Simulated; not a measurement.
# ErNi, PBE +U with spin-orbit coupling: a self-consistent calculation at fixed positions

Program: an electronic-structure code (development build), plane waves with its own PAW datasets. The cell is a known structure type with other elements put in, then strained and with its atoms displaced. It was generated, and needn't be a real material.

## Input

Lengths are in Å, energies in eV and positions fractional. Keys for the starting density, mixing and convergence are left out.

```yaml
crystal:
  lattice:
    - [3.362251, 0.095533, -0.004647]
    - [0.095533, 3.214987, 0.000601]
    - [-0.004647, 0.000601, 3.309272]
  atoms:
    - { symbol: Er, position: [0.997785, 0.018058, 0.997091] }
    - { symbol: Ni, position: [0.467737, 0.466993, 0.4741] }
kpoints:
  mp_grid: { grid: [5, 6, 5], shift: [0.5, 0.0, 0.0] }
magnetization:
  noncollinear: true
  spin_orbit: true
scf:
  occupations: { method: fermi_dirac, width: 0.1075 }
hamiltonian:
  pseudopotentials: { kind: paw_fr }
  xc: pbe
  hubbard:
    projectors: all-electron-ortho-atomic
    sites: [{ species: Er, l: f, u: 8.22, j: 0.57 }]
basis:
  ecutwfc: 420
```

## Result

- Free energy: -17939.4956 eV per cell, -8969.7478 eV per atom (its zero depends on the PAW datasets)
- Energy extrapolated to zero smearing: -17939.4655 eV per cell
- Valence electrons: 40
- k-points at the start of the run: 76
- Spin: spinor wavefunctions, with every site's spin moment under 0.01 μB

Electrons near each atom are the smooth valence density's integral over a sphere (radii in Å: Er 1.40, Ni 1.38). The spheres may overlap, only waves up to 11 Å⁻¹ are summed, and the values aren't ionic charges.

| Atom | Electrons |
|---|---|
| Er 1 | 20.30 |
| Ni 2 | 17.58 |

Eigenvalues of the Hubbard occupation matrices (spin and orbital together):

- Er 1 4f: 0.00 0.00 0.97 0.97 0.98 0.98 0.99 0.99 0.99 0.99 0.99 0.99 0.99 0.99

Long-wave Fourier components of the smooth valence density, as its integral over the cell times exp(-iG·r), in electrons:

| h k l | d, Å | Re | Im |
|---|---|---|---|
| 1 0 0 | 3.358 | 1.61 | -2.68 |
| 0 0 1 | 3.309 | 1.46 | -2.04 |
| 0 1 0 | 3.211 | 1.40 | -4.64 |
| 1 1 0 | 2.391 | 23.3 | 3.55 |
| 1 0 -1 | 2.360 | 24.1 | 0.42 |
| 1 0 1 | 2.354 | 23.2 | 4.63 |
| 0 1 1 | 2.305 | 22.8 | 3.10 |
| 0 1 -1 | 2.304 | 23.5 | -1.05 |
| 1 -1 0 | 2.256 | 23.1 | 1.44 |
| 1 1 -1 | 1.940 | 0.06 | -3.67 |
| 1 1 1 | 1.937 | 1.41 | -6.32 |
| 1 -1 -1 | 1.866 | -0.23 | 2.68 |
| 1 -1 1 | 1.862 | -0.31 | -0.17 |
| 2 0 0 | 1.679 | 16.3 | 3.74 |

This state isn't known to be the ground state. An open f shell has many self-consistent states, and a run often ends in a higher one.
